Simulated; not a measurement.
# HfAuSb, r2SCAN with spin-orbit coupling: a self-consistent calculation at fixed positions

Program: an electronic-structure code (development build), plane waves with its own PAW datasets. The cell is a known structure type with other elements put in, then strained and with its atoms displaced. It was generated, and needn't be a real material.

## Input

Lengths are in Å, energies in eV and positions fractional. Keys for the starting density, mixing and convergence are left out.

```yaml
crystal:
  lattice:
    - [-0.030199, 3.231588, 3.161652]
    - [3.190085, -0.025585, 3.157038]
    - [3.210808, 3.247697, -0.046308]
  atoms:
    - { symbol: Hf, position: [0.393856, 0.584768, 0.525298] }
    - { symbol: Au, position: [0.272867, 0.224712, 0.306332] }
    - { symbol: Sb, position: [0.979676, 0.060604, 0.965461] }
kpoints:
  mp_grid: { grid: [5, 5, 5], shift: [0.0, 0.0, 0.0] }
magnetization:
  noncollinear: true
  spin_orbit: true
scf:
  occupations: { method: fermi_dirac }
hamiltonian:
  pseudopotentials: { kind: paw_fr }
  xc: r2scan
basis:
  ecutwfc: 500
```

## Result

- Free energy: -35333.1957 eV per cell, -11777.7319 eV per atom (its zero depends on the PAW datasets)
- Energy extrapolated to zero smearing: -35333.1602 eV per cell
- Valence electrons: 60
- k-points at the start of the run: 63
- Spin: spinor wavefunctions, with every site's spin moment under 0.01 μB

Electrons near each atom are the smooth valence density's integral over a sphere (radii in Å: Hf 1.40, Au 1.40, Sb 1.40). The spheres may overlap, only waves up to 11 Å⁻¹ are summed, and the values aren't ionic charges.

| Atom | Electrons |
|---|---|
| Hf 1 | 24.10 |
| Au 2 | 18.39 |
| Sb 3 | 13.34 |

Long-wave Fourier components of the smooth valence density, as its integral over the cell times exp(-iG·r), in electrons:

| h k l | d, Å | Re | Im |
|---|---|---|---|
| 0 0 1 | 3.746 | -14.0 | -7.50 |
| 1 0 0 | 3.721 | -7.02 | -24.4 |
| 0 1 0 | 3.713 | -5.04 | -7.38 |
| 1 1 1 | 3.674 | -4.64 | 12.9 |
| 1 0 1 | 3.252 | 13.8 | 18.1 |
| 0 1 1 | 3.215 | 11.0 | -10.7 |
| 1 1 0 | 3.182 | 14.5 | -0.08 |
| 1 -1 0 | 2.290 | 19.3 | 13.8 |
| 0 1 -1 | 2.289 | 26.2 | -4.65 |
| 1 1 2 | 2.283 | 27.0 | -6.85 |
| 1 0 -1 | 2.280 | 24.7 | 11.5 |
| 2 1 1 | 2.260 | 25.3 | 4.98 |
| 1 2 1 | 2.244 | 25.9 | -11.4 |
| 1 0 2 | 1.964 | -1.25 | 3.34 |

This state isn't known to be the ground state.
